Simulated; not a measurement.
# SmS2Rb, PBE with spin-orbit coupling: a self-consistent calculation at fixed positions

Program: an electronic-structure code (development build), plane waves with its own PAW datasets. The cell is a known structure type with other elements put in, at an estimated volume. It was generated, and needn't be a real material.

## Input

Lengths are in Å, energies in eV and positions fractional. Keys for the starting density, mixing and convergence are left out.

```yaml
crystal:
  lattice:
    - [2.060366, 3.568656, 0.0]
    - [-2.060366, 3.568656, 0.0]
    - [0.0, -2.379104, 7.74244]
  atoms:
    - { symbol: Sm, position: [0.5, 0.5, 0.5], spin: 5, spin_axis: [0.26806, -0.1331, -0.95416] }
    - { symbol: S, position: [0.2312, 0.2312, 0.6936] }
    - { symbol: S, position: [0.7688, 0.7688, 0.3064] }
    - { symbol: Rb, position: [0.0, 0.0, 0.0] }
kpoints:
  mp_grid: { grid: [5, 5, 3], shift: [0.5, 0.5, 0.0] }
magnetization:
  noncollinear: true
  spin_orbit: true
scf:
  occupations: { method: methfessel_paxton, width: 0.1399 }
hamiltonian:
  pseudopotentials: { kind: paw_fr }
  xc: pbe
basis:
  ecutwfc: 420
```

## Result

- Free energy: -13331.8038 eV per cell, -3332.9509 eV per atom (its zero depends on the PAW datasets)
- Energy extrapolated to zero smearing: -13331.8053 eV per cell
- Valence electrons: 37
- k-points at the start of the run: 38
- Spin: spinor wavefunctions
- Total spin moment of the cell: about (1.2, 0.2, -4.8) μB

Electrons near each atom are the smooth valence density's integral over a sphere (radii in Å: Sm 1.40, S 1.32, Rb 1.40). The spheres may overlap, only waves up to 11 Å⁻¹ are summed, and the values aren't ionic charges. The spin moments are the program's own, under a smooth weight round each atom that overlaps its neighbours', so an atom can show some of a neighbour's spin and they needn't add up to the total.

| Atom | Electrons | Spin moment (x, y, z), μB |
|---|---|---|
| Sm 1 | 13.66 | 1.22, 0.22, -4.76 |
| S 2 | 5.35 | -0.02, -0.01, 0.10 |
| S 3 | 5.35 | -0.02, -0.01, 0.10 |
| Rb 4 | 7.47 | 0.00, 0.00, 0.00 |

Long-wave Fourier components of the smooth valence density, as its integral over the cell times exp(-iG·r), in electrons:

| h k l | d, Å | Re | Im |
|---|---|---|---|
| 0 0 1 | 7.742 | -10.3 | 0.00 |
| 0 0 2 | 3.871 | 10.2 | 0.00 |
| 0 1 0 | 3.527 | -4.07 | 0.00 |
| 1 0 0 | 3.527 | -4.07 | 0.00 |
| 1 1 -1 | 3.527 | -4.07 | 0.00 |
| 0 1 -1 | 3.411 | 8.16 | 0.00 |
| 1 0 -1 | 3.411 | 8.16 | 0.00 |
| 1 1 0 | 3.411 | 8.16 | 0.00 |
| 0 1 1 | 3.040 | 18.0 | 0.00 |
| 1 0 1 | 3.040 | 18.0 | 0.00 |
| 1 1 -2 | 3.040 | 18.0 | 0.00 |
| 0 1 -2 | 2.830 | -1.67 | 0.00 |
| 1 0 -2 | 2.830 | -1.67 | 0.00 |
| 1 1 1 | 2.830 | -1.67 | 0.00 |

This state isn't known to be the ground state. An open f shell has many self-consistent states, and a run often ends in a higher one.
